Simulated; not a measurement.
# Li2BSiS4, r2SCAN: a self-consistent calculation at fixed positions

Program: an electronic-structure code (development build), plane waves with its own PAW datasets. The cell is a known structure type with other elements put in, then strained and with its atoms displaced. It was generated, and needn't be a real material.

## Input

Lengths are in Å, energies in eV and positions fractional. Keys for the starting density, mixing and convergence are left out.

```yaml
crystal:
  lattice:
    - [-3.044246, 3.056079, 3.680292]
    - [2.981772, -3.048372, 3.621649]
    - [3.049029, 3.053155, -3.673852]
  atoms:
    - { symbol: Li, position: [0.754943, 0.26928, 0.524039] }
    - { symbol: Li, position: [0.240266, 0.740416, 0.491199] }
    - { symbol: B, position: [0.494677, 0.476233, 0.977683] }
    - { symbol: Si, position: [0.997213, 0.985961, 0.990308] }
    - { symbol: S, position: [0.330528, 0.358008, 0.398423] }
    - { symbol: S, position: [0.623065, 0.028827, 0.978054] }
    - { symbol: S, position: [0.922919, 0.952212, 0.596753] }
    - { symbol: S, position: [0.069931, 0.645574, 0.024761] }
kpoints:
  mp_grid: { grid: [4, 4, 4], shift: [0.5, 0.5, 0.0] }
magnetization:
  spin_polarized: false
scf:
  occupations: { method: fermi_dirac, width: 0.0221 }
  lower_state_search: "off"
hamiltonian:
  pseudopotentials: { kind: paw }
  xc: r2scan
basis:
  ecutwfc: 500
```

## Result

- Free energy: -4830.5452 eV per cell, -603.8182 eV per atom (its zero depends on the PAW datasets)
- Energy extrapolated to zero smearing: -4830.5433 eV per cell
- Valence electrons: 37
- k-points at the start of the run: 32
- Spin: not polarised

Electrons near each atom are the smooth valence density's integral over a sphere (radii in Å: Li 1.40, B 1.15, Si 1.40, S 1.32). The spheres may overlap, only waves up to 11 Å⁻¹ are summed, and the values aren't ionic charges.

| Atom | Electrons |
|---|---|
| Li 1 | 3.11 |
| Li 2 | 3.45 |
| B 3 | 1.82 |
| Si 4 | 4.45 |
| S 5 | 5.49 |
| S 6 | 5.39 |
| S 7 | 5.51 |
| S 8 | 5.48 |

Long-wave Fourier components of the smooth valence density, as its integral over the cell times exp(-iG·r), in electrons:

| h k l | d, Å | Re | Im |
|---|---|---|---|
| 1 0 0 | 4.690 | 3.08 | -0.64 |
| 1 0 -1 | 4.689 | 4.05 | 0.29 |
| 0 1 -1 | 4.680 | 2.72 | -0.68 |
| 0 1 0 | 4.611 | 2.90 | 0.50 |
| 0 0 1 | 4.295 | 0.75 | 0.41 |
| 1 -1 0 | 4.288 | 0.31 | 1.30 |
| 1 1 -1 | 3.651 | -5.42 | -0.48 |
| 1 -1 1 | 3.055 | -3.51 | -0.53 |
| 1 -1 -1 | 3.015 | -2.63 | -0.58 |
| 2 0 -1 | 2.799 | 6.78 | -8.29 |
| 1 1 -2 | 2.796 | 4.29 | 7.98 |
| 1 1 0 | 2.767 | 4.27 | 7.98 |
| 0 2 -1 | 2.761 | 5.33 | -7.40 |
| 2 -1 0 | 2.560 | -0.82 | -2.62 |

This state isn't known to be the ground state.
